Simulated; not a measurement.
# SrSb2O6, PBE: a self-consistent calculation at fixed positions

Program: an electronic-structure code (development build), plane waves with its own PAW datasets. The cell is strained, with displaced atoms. It was generated, and needn't be a real material.

## Input

Lengths are in Å, energies in eV and positions fractional. Keys for the starting density, mixing and convergence are left out.

```yaml
crystal:
  lattice:
    - [2.502076, 4.543538, 0.010427]
    - [-2.781421, 4.704817, -0.017273]
    - [0.028191, -0.004022, 5.308537]
  atoms:
    - { symbol: Sr, position: [0.013227, 0.005275, 0.007829] }
    - { symbol: Sb, position: [0.329478, 0.35596, 0.524517] }
    - { symbol: Sb, position: [0.693293, 0.657792, 0.49303] }
    - { symbol: O, position: [0.381717, 0.631507, 0.289714] }
    - { symbol: O, position: [0.034261, 0.347568, 0.292549] }
    - { symbol: O, position: [0.616479, 0.008475, 0.307857] }
    - { symbol: O, position: [0.023974, 0.603793, 0.697031] }
    - { symbol: O, position: [0.631914, 0.372758, 0.688798] }
    - { symbol: O, position: [0.382643, 0.0078, 0.730148] }
kpoints:
  mp_grid: { grid: [4, 4, 4], shift: [0.0, 0.5, 0.5] }
magnetization:
  spin_polarized: false
scf:
  occupations: { method: gaussian, width: 0.2573 }
  lower_state_search: "off"
hamiltonian:
  pseudopotentials: { kind: paw }
  xc: pbe
basis:
  ecutwfc: 420
```

## Result

- Free energy: -19917.6858 eV per cell, -2213.0762 eV per atom (its zero depends on the PAW datasets)
- Energy extrapolated to zero smearing: -19917.6858 eV per cell
- Valence electrons: 76
- k-points at the start of the run: 32
- Spin: not polarised

Electrons near each atom are the smooth valence density's integral over a sphere (radii in Å: Sr 1.40, Sb 1.40, O 0.95). The spheres may overlap, only waves up to 11 Å⁻¹ are summed, and the values aren't ionic charges.

| Atom | Electrons |
|---|---|
| Sr 1 | 8.04 |
| Sb 2 | 14.57 |
| Sb 3 | 13.82 |
| O 4 | 5.73 |
| O 5 | 5.76 |
| O 6 | 5.73 |
| O 7 | 5.98 |
| O 8 | 5.84 |
| O 9 | 5.68 |

Long-wave Fourier components of the smooth valence density, as its integral over the cell times exp(-iG·r), in electrons:

| h k l | d, Å | Re | Im |
|---|---|---|---|
| 0 0 1 | 5.308 | -25.9 | 0.87 |
| 0 1 0 | 4.706 | -10.3 | -1.29 |
| 1 1 0 | 4.618 | -9.35 | 0.46 |
| 1 0 0 | 4.466 | -7.64 | -1.58 |
| 0 1 -1 | 3.539 | 17.0 | 1.47 |
| 0 1 1 | 3.504 | 20.1 | -1.66 |
| 1 1 -1 | 3.486 | 17.8 | -1.55 |
| 1 1 1 | 3.482 | 13.4 | -3.65 |
| 1 0 1 | 3.432 | 15.3 | -2.50 |
| 1 0 -1 | 3.403 | 13.0 | -1.22 |
| 1 2 0 | 2.732 | 8.04 | -2.17 |
| 0 0 2 | 2.654 | -0.98 | -1.73 |
| 1 -1 0 | 2.638 | 7.73 | 0.87 |
| 2 1 0 | 2.591 | 7.89 | -1.73 |

This state isn't known to be the ground state.
